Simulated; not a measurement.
# Co2Be4Se8, PBE: a self-consistent calculation at fixed positions

Program: an electronic-structure code (development build), plane waves with its own PAW datasets. The cell is a known structure type with other elements put in, then strained and with its atoms displaced. It was generated, and needn't be a real material.

## Input

Lengths are in Å, energies in eV and positions fractional. Keys for the starting density, mixing and convergence are left out.

```yaml
crystal:
  lattice:
    - [0.094398, 4.965597, 5.182536]
    - [4.967456, 0.131565, 5.145368]
    - [5.212226, 5.1732, -0.113205]
  atoms:
    - { symbol: Co, position: [0.065907, 0.956689, 0.023482] }
    - { symbol: Co, position: [0.232897, 0.253078, 0.261831] }
    - { symbol: Be, position: [0.669326, 0.577552, 0.618391] }
    - { symbol: Be, position: [0.150812, 0.655171, 0.582933] }
    - { symbol: Be, position: [0.586143, 0.664551, 0.079305] }
    - { symbol: Be, position: [0.694837, 0.070504, 0.631315] }
    - { symbol: Se, position: [0.42759, 0.341309, 0.363203] }
    - { symbol: Se, position: [0.39516, 0.871053, 0.825713] }
    - { symbol: Se, position: [0.3532, 0.367479, 0.862163] }
    - { symbol: Se, position: [0.89401, 0.366311, 0.890021] }
    - { symbol: Se, position: [0.855987, 0.370455, 0.377348] }
    - { symbol: Se, position: [0.91923, 0.818153, 0.880306] }
    - { symbol: Se, position: [0.381934, 0.828272, 0.451041] }
    - { symbol: Se, position: [0.855872, 0.851613, 0.413784] }
kpoints:
  mp_grid: { grid: [3, 3, 3], shift: [0.5, 0.5, 0.5] }
magnetization:
  spin_polarized: false
scf:
  occupations: { method: fermi_dirac }
  lower_state_search: "off"
hamiltonian:
  pseudopotentials: { kind: paw }
  xc: pbe
basis:
  ecutwfc: 420
```

## Result

- Free energy: -54375.7120 eV per cell, -3883.9794 eV per atom (its zero depends on the PAW datasets)
- Energy extrapolated to zero smearing: -54375.5232 eV per cell
- Valence electrons: 170
- k-points at the start of the run: 14
- Spin: not polarised

Electrons near each atom are the smooth valence density's integral over a sphere (radii in Å: Co 1.39, Be 1.31, Se 1.40). The spheres may overlap, only waves up to 11 Å⁻¹ are summed, and the values aren't ionic charges.

| Atom | Electrons |
|---|---|
| Co 1 | 16.95 |
| Co 2 | 16.72 |
| Be 3 | 1.82 |
| Be 4 | 1.88 |
| Be 5 | 1.53 |
| Be 6 | 1.72 |
| Se 7 | 14.90 |
| Se 8 | 15.38 |
| Se 9 | 14.90 |
| Se 10 | 14.91 |
| Se 11 | 15.13 |
| Se 12 | 14.96 |
| Se 13 | 15.08 |
| Se 14 | 15.11 |

Long-wave Fourier components of the smooth valence density, as its integral over the cell times exp(-iG·r), in electrons:

| h k l | d, Å | Re | Im |
|---|---|---|---|
| 0 0 1 | 6.093 | 4.03 | -5.79 |
| 1 1 1 | 5.920 | 11.2 | 6.97 |
| 1 0 0 | 5.762 | 12.5 | -17.3 |
| 0 1 0 | 5.708 | 7.52 | -5.22 |
| 1 1 0 | 5.218 | -1.97 | -3.71 |
| 0 1 1 | 5.032 | -15.5 | 1.63 |
| 1 0 1 | 4.995 | 18.6 | -11.0 |
| 1 0 -1 | 3.675 | 26.1 | -5.79 |
| 1 1 2 | 3.670 | 22.3 | -12.6 |
| 0 1 -1 | 3.633 | 29.1 | -4.89 |
| 2 1 1 | 3.584 | 23.1 | -3.77 |
| 1 2 1 | 3.572 | 27.1 | 3.20 |
| 1 -1 0 | 3.432 | 20.5 | -12.0 |
| 1 1 -1 | 3.182 | 6.09 | -5.32 |

This state isn't known to be the ground state.
